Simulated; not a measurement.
# Sr2Zn4, a composed functional: a self-consistent calculation at fixed positions

Program: an electronic-structure code (development build), plane waves with its own PAW datasets. The cell matches entry 2310343 of the Crystallography Open Database, at 0.974 times its volume per atom.

## Input

Lengths are in Å, energies in eV and positions fractional. Keys for the starting density, mixing and convergence are left out.

```yaml
crystal:
  lattice:
    - [-2.368688, 3.863553, 3.875944]
    - [4.737375, 0.0, 0.0]
    - [2.368688, 3.863553, -3.875944]
  atoms:
    - { symbol: Sr, position: [0.302, 0.052, 0.198] }
    - { symbol: Sr, position: [0.698, 0.948, 0.802] }
    - { symbol: Zn, position: [0.274, 0.335, 0.604] }
    - { symbol: Zn, position: [0.896, 0.335, 0.226] }
    - { symbol: Zn, position: [0.726, 0.665, 0.396] }
    - { symbol: Zn, position: [0.104, 0.665, 0.774] }
kpoints:
  mp_grid: { grid: [4, 5, 4], shift: [0.5, 0.0, 0.5] }
magnetization:
  spin_polarized: false
scf:
  occupations: { method: fermi_dirac, width: 0.0565 }
  lower_state_search: "off"
hamiltonian:
  pseudopotentials: { kind: paw }
  xc:
    exchange: { pbe: { weight: 1.0, kappa: 1.069, mu: 0.1679 } }
    correlation: pbesol
basis:
  ecutwfc: 420
```

## Result

- Free energy: -20258.7176 eV per cell, -3376.4529 eV per atom (its zero depends on the PAW datasets)
- Energy extrapolated to zero smearing: -20258.6972 eV per cell
- Valence electrons: 68
- k-points at the start of the run: 26
- Spin: not polarised

Electrons near each atom are the smooth valence density's integral over a sphere (radii in Å: Sr 1.40, Zn 1.40). The spheres may overlap, only waves up to 11 Å⁻¹ are summed, and the values aren't ionic charges.

| Atom | Electrons |
|---|---|
| Sr 1 | 8.05 |
| Sr 2 | 8.05 |
| Zn 3 | 11.18 |
| Zn 4 | 11.18 |
| Zn 5 | 11.18 |
| Zn 6 | 11.18 |

Long-wave Fourier components of the smooth valence density, as its integral over the cell times exp(-iG·r), in electrons:

| h k l | d, Å | Re | Im |
|---|---|---|---|
| 0 0 1 | 5.473 | -8.91 | 0.00 |
| 1 0 0 | 5.473 | 8.91 | 0.00 |
| 0 1 0 | 4.042 | -8.11 | 0.00 |
| 1 -1 -1 | 4.042 | -8.10 | 0.00 |
| 1 0 -1 | 3.876 | -8.90 | 0.00 |
| 1 0 1 | 3.864 | 15.7 | 0.00 |
| 0 1 -1 | 2.796 | 15.7 | 0.00 |
| 1 1 0 | 2.796 | -15.7 | 0.00 |
| 1 -1 -2 | 2.796 | 15.7 | 0.00 |
| 2 -1 -1 | 2.796 | -15.7 | 0.00 |
| 0 1 2 | 2.793 | -19.8 | 0.00 |
| 1 1 1 | 2.793 | -19.8 | 0.00 |
| 1 -1 1 | 2.793 | -19.8 | 0.00 |
| 2 -1 0 | 2.793 | -19.8 | 0.00 |

This state isn't known to be the ground state.
